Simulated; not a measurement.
# EuDy, a composed functional: a self-consistent calculation at fixed positions

Program: an electronic-structure code (development build), plane waves with its own PAW datasets. The cell is a known structure type with other elements put in, at an estimated volume. It was generated, and needn't be a real material.

## Input

Lengths are in Å, energies in eV and positions fractional. Keys for the starting density, mixing and convergence are left out.

```yaml
crystal:
  lattice:
    - [4.08555211, 0.0, 0.0]
    - [0.0, 4.08555211, 0.0]
    - [0.0, 0.0, 4.08555211]
  atoms:
    - { symbol: Eu, position: [0.5, 0.5, 0.5] }
    - { symbol: Dy, position: [0.0, 0.0, 0.0] }
kpoints:
  mp_grid: { grid: [5, 5, 5], shift: [0.5, 0.5, 0.5] }
magnetization:
  spin_polarized: false
scf:
  occupations: { method: fermi_dirac }
  lower_state_search: "off"
hamiltonian:
  pseudopotentials: { kind: paw }
  xc:
    exchange: { pbe: { weight: 1.0, kappa: 0.811, mu: 0.1321 } }
    correlation: pbesol
basis:
  ecutwfc: 420
```

## Result

- Free energy: -19172.9682 eV per cell, -9586.4841 eV per atom (its zero depends on the PAW datasets)
- Energy extrapolated to zero smearing: -19172.1846 eV per cell
- Valence electrons: 37
- k-points at the start of the run: 10
- Spin: not polarised

Electrons near each atom are the smooth valence density's integral over a sphere (radii in Å: Eu 1.40, Dy 1.40). The spheres may overlap, only waves up to 11 Å⁻¹ are summed, and the values aren't ionic charges.

| Atom | Electrons |
|---|---|
| Eu 1 | 14.76 |
| Dy 2 | 17.89 |

Long-wave Fourier components of the smooth valence density, as its integral over the cell times exp(-iG·r), in electrons:

| h k l | d, Å | Re | Im |
|---|---|---|---|
| 0 0 1 | 4.086 | 3.10 | 0.00 |
| 0 1 0 | 4.086 | 3.10 | 0.00 |
| 1 0 0 | 4.086 | 3.10 | 0.00 |
| 0 1 1 | 2.889 | 21.6 | 0.00 |
| 0 1 -1 | 2.889 | 21.6 | 0.00 |
| 1 0 1 | 2.889 | 21.6 | 0.00 |
| 1 0 -1 | 2.889 | 21.6 | 0.00 |
| 1 1 0 | 2.889 | 21.6 | 0.00 |
| 1 -1 0 | 2.889 | 21.6 | 0.00 |
| 1 1 1 | 2.359 | 2.94 | 0.00 |
| 1 1 -1 | 2.359 | 2.94 | 0.00 |
| 1 -1 1 | 2.359 | 2.94 | 0.00 |
| 1 -1 -1 | 2.359 | 2.94 | 0.00 |
| 0 0 2 | 2.043 | 15.2 | 0.00 |

This state isn't known to be the ground state.
